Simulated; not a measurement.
# Mn4Sb4Ho4, PBE: a self-consistent calculation at fixed positions

Program: an electronic-structure code (development build), plane waves with its own PAW datasets. The cell is a known structure type with other elements put in, then strained and with its atoms displaced. It was generated, and needn't be a real material.

## Input

Lengths are in Å, energies in eV and positions fractional. Keys for the starting density, mixing and convergence are left out.

```yaml
crystal:
  lattice:
    - [7.461529, 0.027516, 0.023833]
    - [0.016067, 4.269462, 0.090061]
    - [0.027568, 0.178405, 8.4686]
  atoms:
    - { symbol: Mn, position: [0.131471, 0.265535, 0.058594] }
    - { symbol: Mn, position: [0.369152, 0.758229, 0.567549] }
    - { symbol: Mn, position: [0.643139, 0.257247, 0.429652] }
    - { symbol: Mn, position: [0.879071, 0.76148, 0.928703] }
    - { symbol: Sb, position: [0.26329, 0.224051, 0.375055] }
    - { symbol: Sb, position: [0.224301, 0.777926, 0.868819] }
    - { symbol: Sb, position: [0.78282, 0.261763, 0.114748] }
    - { symbol: Sb, position: [0.728082, 0.726662, 0.619729] }
    - { symbol: Ho, position: [0.042729, 0.297364, 0.687757] }
    - { symbol: Ho, position: [0.452443, 0.76658, 0.191835] }
    - { symbol: Ho, position: [0.528325, 0.289333, 0.830225] }
    - { symbol: Ho, position: [0.976548, 0.763808, 0.323115] }
kpoints:
  mp_grid: { grid: [3, 4, 2], shift: [0.5, 0.5, 0.5] }
magnetization:
  spin_polarized: false
scf:
  occupations: { method: fermi_dirac }
  lower_state_search: "off"
hamiltonian:
  pseudopotentials: { kind: paw }
  xc: pbe
basis:
  ecutwfc: 420
```

## Result

- Free energy: -86802.9441 eV per cell, -7233.5787 eV per atom (its zero depends on the PAW datasets)
- Energy extrapolated to zero smearing: -86801.3371 eV per cell
- Valence electrons: 204
- k-points at the start of the run: 12
- Spin: not polarised

Electrons near each atom are the smooth valence density's integral over a sphere (radii in Å: Mn 1.40, Sb 1.40, Ho 1.40). The spheres may overlap, only waves up to 11 Å⁻¹ are summed, and the values aren't ionic charges.

| Atom | Electrons |
|---|---|
| Mn 1 | 14.31 |
| Mn 2 | 14.29 |
| Mn 3 | 14.20 |
| Mn 4 | 14.31 |
| Sb 5 | 13.32 |
| Sb 6 | 13.35 |
| Sb 7 | 13.28 |
| Sb 8 | 13.28 |
| Ho 9 | 19.00 |
| Ho 10 | 18.96 |
| Ho 11 | 18.96 |
| Ho 12 | 18.97 |

Long-wave Fourier components of the smooth valence density, as its integral over the cell times exp(-iG·r), in electrons:

| h k l | d, Å | Re | Im |
|---|---|---|---|
| 0 0 1 | 8.463 | 0.47 | 0.93 |
| 1 0 0 | 7.461 | 3.65 | -4.69 |
| 1 0 1 | 5.614 | 8.92 | 0.21 |
| 1 0 -1 | 5.580 | 9.13 | -1.26 |
| 0 1 0 | 4.266 | -4.65 | 0.97 |
| 0 0 2 | 4.231 | -8.42 | 6.13 |
| 0 1 1 | 3.876 | 7.17 | -14.2 |
| 0 1 -1 | 3.747 | -7.00 | 4.95 |
| 2 0 0 | 3.731 | 11.6 | -0.03 |
| 1 1 0 | 3.715 | 1.05 | -5.08 |
| 1 -1 0 | 3.692 | -2.83 | -4.82 |
| 1 0 2 | 3.691 | 5.94 | 5.47 |
| 1 0 -2 | 3.671 | -4.64 | 4.62 |
| 1 1 1 | 3.453 | 3.90 | -0.04 |

This state isn't known to be the ground state.
